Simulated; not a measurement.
# CsNi2P2O8, r2SCAN +U: a self-consistent calculation at fixed positions

Program: an electronic-structure code (development build), plane waves with its own PAW datasets. The cell is a known structure type with other elements put in, at an estimated volume. It was generated, and needn't be a real material.

## Input

Lengths are in Å, energies in eV and positions fractional. Keys for the starting density, mixing and convergence are left out.

```yaml
crystal:
  lattice:
    - [2.42387828, 4.19827863, 0.0]
    - [-2.42387828, 4.19827863, 0.0]
    - [-2.42387828, 1.39942259, 7.8263467]
  atoms:
    - { symbol: Cs, position: [0.5, 0.0, 0.5] }
    - { symbol: Ni, position: [0.33117, 0.33766, 0.99351] }
    - { symbol: Ni, position: [0.66883, 0.66234, 0.00649] }
    - { symbol: P, position: [0.07358, 0.85284, 0.22074] }
    - { symbol: P, position: [0.92642, 0.14716, 0.77926] }
    - { symbol: O, position: [0.138, 0.724, 0.414] }
    - { symbol: O, position: [0.862, 0.276, 0.586] }
    - { symbol: O, position: [0.06129, 0.20042, 0.15537] }
    - { symbol: O, position: [0.73829, 0.90592, 0.15537] }
    - { symbol: O, position: [0.35579, 0.58292, 0.15537] }
    - { symbol: O, position: [0.93871, 0.79958, 0.84463] }
    - { symbol: O, position: [0.26171, 0.09408, 0.84463] }
    - { symbol: O, position: [0.64421, 0.41708, 0.84463] }
kpoints:
  mp_grid: { grid: [4, 5, 3], shift: [0.5, 0.0, 0.5] }
magnetization:
  spin_polarized: false
scf:
  occupations: { method: fermi_dirac, width: 0.1345 }
  lower_state_search: "off"
hamiltonian:
  pseudopotentials: { kind: paw }
  xc: r2scan
  hubbard: { projectors: atomic, sites: [{ species: Ni, l: d, u_eff: 2.36 }] }
total_charge: 2
basis:
  ecutwfc: 500
```

## Result

- Free energy: -23455.7211 eV per cell, -1804.2862 eV per atom (its zero depends on the PAW datasets)
- Energy extrapolated to zero smearing: -23455.4907 eV per cell
- Valence electrons: 101
- k-points at the start of the run: 30
- Spin: not polarised

Electrons near each atom are the smooth valence density's integral over a sphere (radii in Å: Cs 1.40, Ni 1.38, P 1.39, O 0.95). The spheres may overlap, only waves up to 11 Å⁻¹ are summed, and the values aren't ionic charges.

| Atom | Electrons |
|---|---|
| Cs 1 | 6.63 |
| Ni 2 | 17.41 |
| Ni 3 | 17.41 |
| P 4 | 9.05 |
| P 5 | 9.05 |
| O 6 | 5.73 |
| O 7 | 5.73 |
| O 8 | 5.78 |
| O 9 | 5.78 |
| O 10 | 5.78 |
| O 11 | 5.78 |
| O 12 | 5.78 |
| O 13 | 5.78 |

Eigenvalues of the Hubbard occupation matrices (for one spin):

- Ni 2 3d: 0.61 0.61 1.00 1.00 1.00
- Ni 3 3d: 0.61 0.61 1.00 1.00 1.00

Long-wave Fourier components of the smooth valence density, as its integral over the cell times exp(-iG·r), in electrons:

| h k l | d, Å | Re | Im |
|---|---|---|---|
| 0 0 1 | 7.826 | 37.2 | 0.00 |
| 1 0 0 | 4.133 | -6.00 | 0.00 |
| 0 1 1 | 4.133 | -6.00 | 0.00 |
| 1 1 0 | 4.133 | -6.00 | 0.00 |
| 1 0 -1 | 3.953 | -6.96 | 0.00 |
| 0 1 0 | 3.953 | -6.96 | 0.00 |
| 1 1 1 | 3.953 | -6.96 | 0.00 |
| 0 0 2 | 3.913 | 23.2 | 0.00 |
| 1 0 1 | 3.415 | -19.0 | 0.00 |
| 0 1 2 | 3.415 | -19.0 | 0.00 |
| 1 1 -1 | 3.415 | -19.0 | 0.00 |
| 1 0 -2 | 3.130 | -23.3 | 0.00 |
| 1 1 2 | 3.130 | -23.3 | 0.00 |
| 0 1 -1 | 3.130 | -23.3 | 0.00 |

This state isn't known to be the ground state.
